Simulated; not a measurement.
# Ca3Li3Pb3, a composed functional: a self-consistent calculation at fixed positions

Program: an electronic-structure code (development build), plane waves with its own PAW datasets. The cell is strained, with displaced atoms. It was generated, and needn't be a real material.

## Input

Lengths are in Å, energies in eV and positions fractional. Keys for the starting density, mixing and convergence are left out.

```yaml
crystal:
  lattice:
    - [2.467761, 4.257053, 0.019521]
    - [-2.502177, 4.276923, -0.009277]
    - [0.064158, 0.013175, 11.007669]
  atoms:
    - { symbol: Ca, position: [0.967452, 0.01231, 0.303501] }
    - { symbol: Ca, position: [7.0e-06, 0.006323, 0.648514] }
    - { symbol: Ca, position: [0.975203, 0.041446, 0.998831] }
    - { symbol: Li, position: [0.668853, 0.667138, 0.190313] }
    - { symbol: Li, position: [0.619261, 0.666794, 0.789339] }
    - { symbol: Li, position: [0.284514, 0.343947, 0.475311] }
    - { symbol: Pb, position: [0.314558, 0.341128, 0.156715] }
    - { symbol: Pb, position: [0.338929, 0.344964, 0.856422] }
    - { symbol: Pb, position: [0.703762, 0.666949, 0.507209] }
kpoints:
  mp_grid: { grid: [4, 4, 2], shift: [0.0, 0.0, 0.0] }
magnetization:
  spin_polarized: false
scf:
  occupations: { method: fermi_dirac }
  lower_state_search: "off"
hamiltonian:
  pseudopotentials: { kind: paw }
  xc: { exchange: { rpw86: 0.16, pbe: 0.84 }, correlation: pbe }
basis:
  ecutwfc: 420
```

## Result

- Free energy: -41837.6273 eV per cell, -4648.6253 eV per atom (its zero depends on the PAW datasets)
- Energy extrapolated to zero smearing: -41837.5719 eV per cell
- Valence electrons: 81
- k-points at the start of the run: 20
- Spin: not polarised

Electrons near each atom are the smooth valence density's integral over a sphere (radii in Å: Ca 1.40, Li 1.40, Pb 1.40). The spheres may overlap, only waves up to 11 Å⁻¹ are summed, and the values aren't ionic charges.

| Atom | Electrons |
|---|---|
| Ca 1 | 8.43 |
| Ca 2 | 8.40 |
| Ca 3 | 8.44 |
| Li 4 | 2.69 |
| Li 5 | 2.67 |
| Li 6 | 2.71 |
| Pb 7 | 12.18 |
| Pb 8 | 12.12 |
| Pb 9 | 12.17 |

Long-wave Fourier components of the smooth valence density, as its integral over the cell times exp(-iG·r), in electrons:

| h k l | d, Å | Re | Im |
|---|---|---|---|
| 0 0 1 | 11.007 | 1.93 | -1.62 |
| 0 0 2 | 5.503 | 2.11 | -2.77 |
| 0 1 0 | 4.310 | 1.44 | -8.73 |
| 1 0 0 | 4.279 | 5.70 | -4.26 |
| 1 1 0 | 4.267 | 1.39 | 7.60 |
| 0 1 -1 | 4.025 | 0.92 | -15.6 |
| 1 0 1 | 4.004 | -2.43 | -17.8 |
| 0 1 1 | 4.001 | -2.10 | -17.2 |
| 1 1 1 | 3.982 | 4.39 | 14.4 |
| 1 1 -1 | 3.975 | 1.03 | 12.2 |
| 1 0 -1 | 3.974 | -2.24 | -13.2 |
| 0 0 3 | 3.669 | -13.3 | 7.60 |
| 0 1 -2 | 3.408 | -3.23 | 8.37 |
| 1 0 2 | 3.397 | 1.96 | 5.20 |

This state isn't known to be the ground state.
